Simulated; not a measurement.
# Al6Zr2, PBE: a self-consistent calculation at fixed positions

Program: an electronic-structure code (development build), plane waves with its own PAW datasets. The cell matches entry 1527746 of the Crystallography Open Database, at 1.009 times its volume per atom.

## Input

Lengths are in Å, energies in eV and positions fractional. Keys for the starting density, mixing and convergence are left out.

```yaml
crystal:
  lattice:
    - [0.0, 4.010533, 0.0]
    - [4.010533, 0.0, 0.0]
    - [2.005266, 2.005266, -8.667084]
  atoms:
    - { symbol: Al, position: [0.75, 0.25, 0.5] }
    - { symbol: Al, position: [0.25, 0.75, 0.5] }
    - { symbol: Zr, position: [0.1195, 0.1195, 0.761] }
    - { symbol: Zr, position: [0.8805, 0.8805, 0.239] }
    - { symbol: Al, position: [0.5, 0.0, 0.0] }
    - { symbol: Al, position: [0.0, 0.5, 0.0] }
    - { symbol: Al, position: [0.366, 0.366, 0.268] }
    - { symbol: Al, position: [0.634, 0.634, 0.732] }
kpoints:
  mp_grid: { grid: [5, 5, 2], shift: [0.5, 0.5, 0.0] }
magnetization:
  spin_polarized: false
scf:
  occupations: { method: fermi_dirac, width: 0.0991 }
  lower_state_search: "off"
hamiltonian:
  pseudopotentials: { kind: paw }
  xc: pbe
basis:
  ecutwfc: 420
```

## Result

- Free energy: -11596.5587 eV per cell, -1449.5698 eV per atom (its zero depends on the PAW datasets)
- Energy extrapolated to zero smearing: -11596.5244 eV per cell
- Valence electrons: 42
- k-points at the start of the run: 18
- Spin: not polarised

Electrons near each atom are the smooth valence density's integral over a sphere (radii in Å: Al 1.40, Zr 1.40). The spheres may overlap, only waves up to 11 Å⁻¹ are summed, and the values aren't ionic charges.

| Atom | Electrons |
|---|---|
| Al 1 | 2.18 |
| Al 2 | 2.18 |
| Zr 3 | 10.20 |
| Zr 4 | 10.20 |
| Al 5 | 2.20 |
| Al 6 | 2.20 |
| Al 7 | 2.21 |
| Al 8 | 2.21 |

Long-wave Fourier components of the smooth valence density, as its integral over the cell times exp(-iG·r), in electrons:

| h k l | d, Å | Re | Im |
|---|---|---|---|
| 0 0 1 | 8.667 | 0.94 | 0.00 |
| 0 0 2 | 4.333 | -13.7 | 0.00 |
| 0 1 0 | 3.907 | 9.78 | 0.00 |
| 0 1 1 | 3.907 | 9.77 | 0.00 |
| 1 0 0 | 3.907 | 9.78 | 0.00 |
| 1 0 1 | 3.907 | 9.77 | 0.00 |
| 0 1 2 | 3.295 | -7.08 | 0.00 |
| 0 1 -1 | 3.295 | -7.08 | 0.00 |
| 1 0 2 | 3.295 | -7.08 | 0.00 |
| 1 0 -1 | 3.295 | -7.08 | 0.00 |
| 0 0 3 | 2.889 | -2.04 | 0.00 |
| 1 1 1 | 2.836 | 10.2 | 0.00 |
| 1 -1 0 | 2.836 | 10.2 | 0.00 |
| 1 1 0 | 2.695 | 0.62 | 0.00 |

This state isn't known to be the ground state.
